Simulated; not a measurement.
# Tl2Se4In2, r2SCAN: a self-consistent calculation at fixed positions

Program: an electronic-structure code (development build), plane waves with its own PAW datasets. The cell is a known structure type with other elements put in, then strained and with its atoms displaced. It was generated, and needn't be a real material.

## Input

Lengths are in Å, energies in eV and positions fractional. Keys for the starting density, mixing and convergence are left out.

```yaml
crystal:
  lattice:
    - [4.076625, -0.088564, 0.032702]
    - [-2.115011, 3.40349, -0.039466]
    - [0.127974, -0.104453, 14.93606]
  atoms:
    - { symbol: Tl, position: [0.319903, 0.66633, 0.492505] }
    - { symbol: Se, position: [0.022224, 0.016733, 0.334711] }
    - { symbol: Se, position: [0.03235, 0.985777, 0.661294] }
    - { symbol: Se, position: [0.397829, 0.690801, 0.155086] }
    - { symbol: Se, position: [0.305811, 0.622244, 0.817916] }
    - { symbol: Tl, position: [0.933374, 0.909244, 0.009555] }
    - { symbol: In, position: [0.63209, 0.333749, 0.250631] }
    - { symbol: In, position: [0.690427, 0.329742, 0.737579] }
kpoints:
  mp_grid: { grid: [5, 5, 2], shift: [0.0, 0.5, 0.0] }
magnetization:
  spin_polarized: false
scf:
  occupations: { method: fermi_dirac }
  lower_state_search: "off"
hamiltonian:
  pseudopotentials: { kind: paw }
  xc: r2scan
basis:
  ecutwfc: 500
```

## Result

- Free energy: -56056.1505 eV per cell, -7007.0188 eV per atom (its zero depends on the PAW datasets)
- Energy extrapolated to zero smearing: -56056.1447 eV per cell
- Valence electrons: 116
- k-points at the start of the run: 26
- Spin: not polarised

Electrons near each atom are the smooth valence density's integral over a sphere (radii in Å: Tl 1.40, Se 1.40, In 1.40). The spheres may overlap, only waves up to 11 Å⁻¹ are summed, and the values aren't ionic charges.

| Atom | Electrons |
|---|---|
| Tl 1 | 11.16 |
| Se 2 | 15.23 |
| Se 3 | 15.26 |
| Se 4 | 15.19 |
| Se 5 | 15.23 |
| Tl 6 | 11.18 |
| In 7 | 11.58 |
| In 8 | 11.70 |

Long-wave Fourier components of the smooth valence density, as the integral over the cell of the density times exp(-iG·r), in electrons:

| h k l | d, Å | Re | Im |
|---|---|---|---|
| 0 0 1 | 14.934 | -1.99 | -0.24 |
| 0 0 2 | 7.467 | -29.4 | -4.95 |
| 0 0 3 | 4.978 | 3.20 | -8.73 |
| 0 0 4 | 3.733 | 8.78 | -2.30 |
| 1 -1 0 | 3.553 | 10.9 | 9.49 |
| 1 -1 1 | 3.473 | -2.32 | 0.37 |
| 1 -1 -1 | 3.440 | -3.99 | 11.3 |
| 1 0 0 | 3.416 | 4.98 | -12.4 |
| 0 1 0 | 3.357 | 5.24 | 15.5 |
| 1 0 1 | 3.335 | -5.21 | 9.09 |
| 1 0 -1 | 3.325 | -11.4 | -3.08 |
| 0 1 -1 | 3.284 | -7.61 | 11.8 |
| 0 1 1 | 3.265 | -6.96 | 3.31 |
| 1 -1 2 | 3.235 | 2.54 | 8.34 |

This state isn't known to be the ground state.
